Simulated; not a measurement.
# F6MnRb2NaCsCdCl3, r2SCAN +U: a self-consistent calculation at fixed positions

Program: an electronic-structure code (development build), plane waves with its own PAW datasets. The cell is a stack of two films. It was generated, and needn't be a real material.

## Input

Lengths are in Å, energies in eV and positions fractional. Keys for the starting density, mixing and convergence are left out.

```yaml
crystal:
  lattice:
    - [5.594708, -0.055075, 0.036817]
    - [-0.159028, 5.621271, 0.073573]
    - [0.063605, 0.128328, 9.913789]
  atoms:
    - { symbol: F, position: [0.210645, 0.451058, 0.128205] }
    - { symbol: F, position: [0.742012, 0.905475, 0.104372] }
    - { symbol: Mn, position: [0.005626, 0.703878, 0.103881] }
    - { symbol: Rb, position: [0.519742, 0.696165, 0.351351] }
    - { symbol: Rb, position: [0.037119, 0.204174, 0.367598] }
    - { symbol: F, position: [0.253005, 0.892423, 0.110773] }
    - { symbol: F, position: [0.031193, 0.697637, 0.339521] }
    - { symbol: F, position: [0.777015, 0.483066, 0.126409] }
    - { symbol: F, position: [0.53639, 0.206013, 0.386446] }
    - { symbol: Na, position: [0.514777, 0.236982, 0.114747] }
    - { symbol: Cs, position: [0.879534, 0.770662, 0.665636] }
    - { symbol: Cd, position: [0.328699, 0.277174, 0.872137] }
    - { symbol: Cl, position: [0.385443, 0.291959, 0.646388] }
    - { symbol: Cl, position: [0.893821, 0.289867, 0.891062] }
    - { symbol: Cl, position: [0.372527, 0.767205, 0.879581] }
kpoints:
  mp_grid: { grid: [3, 3, 2], shift: [0.5, 0.0, 0.5] }
magnetization:
  spin_polarized: false
scf:
  occupations: { method: fermi_dirac }
  lower_state_search: "off"
hamiltonian:
  pseudopotentials: { kind: paw }
  xc: r2scan
  hubbard:
    projectors: all-electron-ortho-atomic
    sites: [{ species: Mn, l: d, u_eff: 6.36 }]
basis:
  ecutwfc: 500
```

## Result

- Free energy: -34020.4567 eV per cell, -2268.0304 eV per atom (its zero depends on the PAW datasets)
- Energy extrapolated to zero smearing: -34020.4565 eV per cell
- Valence electrons: 134
- k-points at the start of the run: 9
- Spin: not polarised

Electrons near each atom are the smooth valence density's integral over a sphere (radii in Å: F 0.96, Mn 1.40, Rb 1.40, Na 1.40, Cs 1.40, Cd 1.40, Cl 1.28). The spheres may overlap, only waves up to 11 Å⁻¹ are summed, and the values aren't ionic charges.

| Atom | Electrons |
|---|---|
| F 1 | 6.76 |
| F 2 | 6.73 |
| Mn 3 | 15.66 |
| Rb 4 | 7.48 |
| Rb 5 | 7.47 |
| F 6 | 6.81 |
| F 7 | 6.72 |
| F 8 | 6.82 |
| F 9 | 6.70 |
| Na 10 | 8.59 |
| Cs 11 | 6.67 |
| Cd 12 | 18.69 |
| Cl 13 | 6.30 |
| Cl 14 | 6.25 |
| Cl 15 | 6.22 |

Eigenvalues of the Hubbard occupation matrices (for one spin):

- Mn 3 3d: 0.08 0.15 0.26 0.97 1.00

Long-wave Fourier components of the smooth valence density, as its integral over the cell times exp(-iG·r), in electrons:

| h k l | d, Å | Re | Im |
|---|---|---|---|
| 0 0 1 | 9.911 | 33.9 | -21.4 |
| 0 1 0 | 5.618 | -10.5 | -7.01 |
| 1 0 0 | 5.590 | -0.41 | -15.5 |
| 0 0 2 | 4.955 | -1.34 | -2.65 |
| 0 1 1 | 4.944 | 12.1 | 0.97 |
| 1 0 1 | 4.898 | 12.4 | -19.8 |
| 1 0 -1 | 4.841 | -8.05 | 0.67 |
| 0 1 -1 | 4.833 | -22.6 | -3.50 |
| 1 -1 0 | 4.041 | 6.82 | -23.1 |
| 1 1 0 | 3.889 | -18.0 | 28.7 |
| 0 1 2 | 3.766 | 26.0 | 0.23 |
| 1 -1 -1 | 3.754 | 3.59 | -24.9 |
| 1 0 2 | 3.734 | 13.8 | -10.9 |
| 1 -1 1 | 3.730 | -11.4 | 8.42 |

A later search on this cell and these settings reached a state 120 meV per atom lower, so the state above isn't the ground state.
